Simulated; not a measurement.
# O2NiNaMn3Ru3As3, a composed functional +U: a self-consistent calculation at fixed positions

Program: an electronic-structure code (development build), plane waves with its own PAW datasets. The cell is a stack of two films. It was generated, and needn't be a real material.

## Input

Lengths are in Å, energies in eV and positions fractional. Keys for the starting density, mixing and convergence are left out.

```yaml
crystal:
  lattice:
    - [3.099994, -0.022708, -0.001636]
    - [-0.044699, 6.201061, -0.013694]
    - [-0.004637, -0.019719, 8.954639]
  atoms:
    - { symbol: O, position: [0.892026, 0.896487, 0.10644] }
    - { symbol: O, position: [0.906529, 0.319906, 0.11066] }
    - { symbol: Ni, position: [0.419261, 0.108218, 0.105968] }
    - { symbol: Na, position: [0.41464, 0.611407, 0.108095] }
    - { symbol: Mn, position: [0.662575, 0.784135, 0.882878] }
    - { symbol: Mn, position: [0.65145, 0.901409, 0.461076] }
    - { symbol: Mn, position: [0.652697, 0.393131, 0.608599] }
    - { symbol: Ru, position: [0.146674, 0.456426, 0.88443] }
    - { symbol: Ru, position: [0.157004, 0.074125, 0.707246] }
    - { symbol: Ru, position: [0.150275, 0.563229, 0.365788] }
    - { symbol: As, position: [0.677101, 0.201222, 0.886389] }
    - { symbol: As, position: [0.142896, 0.702183, 0.64847] }
    - { symbol: As, position: [0.156662, 0.185039, 0.417376] }
kpoints:
  mp_grid: { grid: [6, 3, 2], shift: [0.0, 0.5, 0.5] }
magnetization:
  spin_polarized: false
scf:
  occupations: { method: cold, width: 0.0141 }
  lower_state_search: "off"
hamiltonian:
  pseudopotentials: { kind: paw }
  xc:
    exchange: { pbe: { weight: 1.0, kappa: 1.049, mu: 0.26 } }
    correlation: lda
  hubbard:
    projectors: all-electron-ortho-atomic
    sites:
      - { species: Mn, l: d, u_eff: 1.8 }
      - { species: Ni, l: d, u_eff: 3.57 }
basis:
  ecutwfc: 420
```

## Result

- Free energy: -52989.9125 eV per cell, -4076.1471 eV per atom (its zero depends on the PAW datasets)
- Energy extrapolated to zero smearing: -52989.9127 eV per cell
- Valence electrons: 177
- k-points at the start of the run: 18
- Spin: not polarised

Electrons near each atom are the smooth valence density's integral over a sphere (radii in Å: O 0.95, Ni 1.38, Na 1.40, Mn 1.40, Ru 1.40, As 1.40). The spheres may overlap, only waves up to 11 Å⁻¹ are summed, and the values aren't ionic charges.

| Atom | Electrons |
|---|---|
| O 1 | 5.61 |
| O 2 | 5.64 |
| Ni 3 | 17.99 |
| Na 4 | 8.89 |
| Mn 5 | 14.59 |
| Mn 6 | 14.64 |
| Mn 7 | 14.66 |
| Ru 8 | 15.80 |
| Ru 9 | 15.55 |
| Ru 10 | 15.08 |
| As 11 | 15.30 |
| As 12 | 14.56 |
| As 13 | 14.40 |

Eigenvalues of the Hubbard occupation matrices (for one spin):

- Ni 3 3d: 0.49 0.86 0.98 0.98 0.99
- Mn 5 3d: 0.25 0.27 0.78 0.81 0.87
- Mn 6 3d: 0.30 0.50 0.62 0.76 0.84
- Mn 7 3d: 0.36 0.49 0.58 0.72 0.87

Long-wave Fourier components of the smooth valence density, as its integral over the cell times exp(-iG·r), in electrons:

| h k l | d, Å | Re | Im |
|---|---|---|---|
| 0 0 1 | 8.955 | 2.13 | 18.6 |
| 0 1 0 | 6.200 | 3.54 | -11.1 |
| 0 1 -1 | 5.108 | 4.11 | -4.32 |
| 0 1 1 | 5.087 | 1.24 | -10.8 |
| 0 0 2 | 4.477 | 16.0 | 2.74 |
| 0 1 -2 | 3.638 | 5.27 | 5.63 |
| 0 1 2 | 3.622 | 2.19 | -9.70 |
| 0 2 0 | 3.100 | -3.75 | -16.4 |
| 1 0 0 | 3.100 | -3.45 | -10.0 |
| 0 0 3 | 2.985 | -8.74 | -18.1 |
| 0 2 -1 | 2.934 | 5.15 | 1.67 |
| 1 0 -1 | 2.930 | -5.57 | 3.53 |
| 1 0 1 | 2.928 | -23.0 | 12.7 |
| 0 2 1 | 2.926 | -16.0 | -17.5 |

This state isn't known to be the ground state.
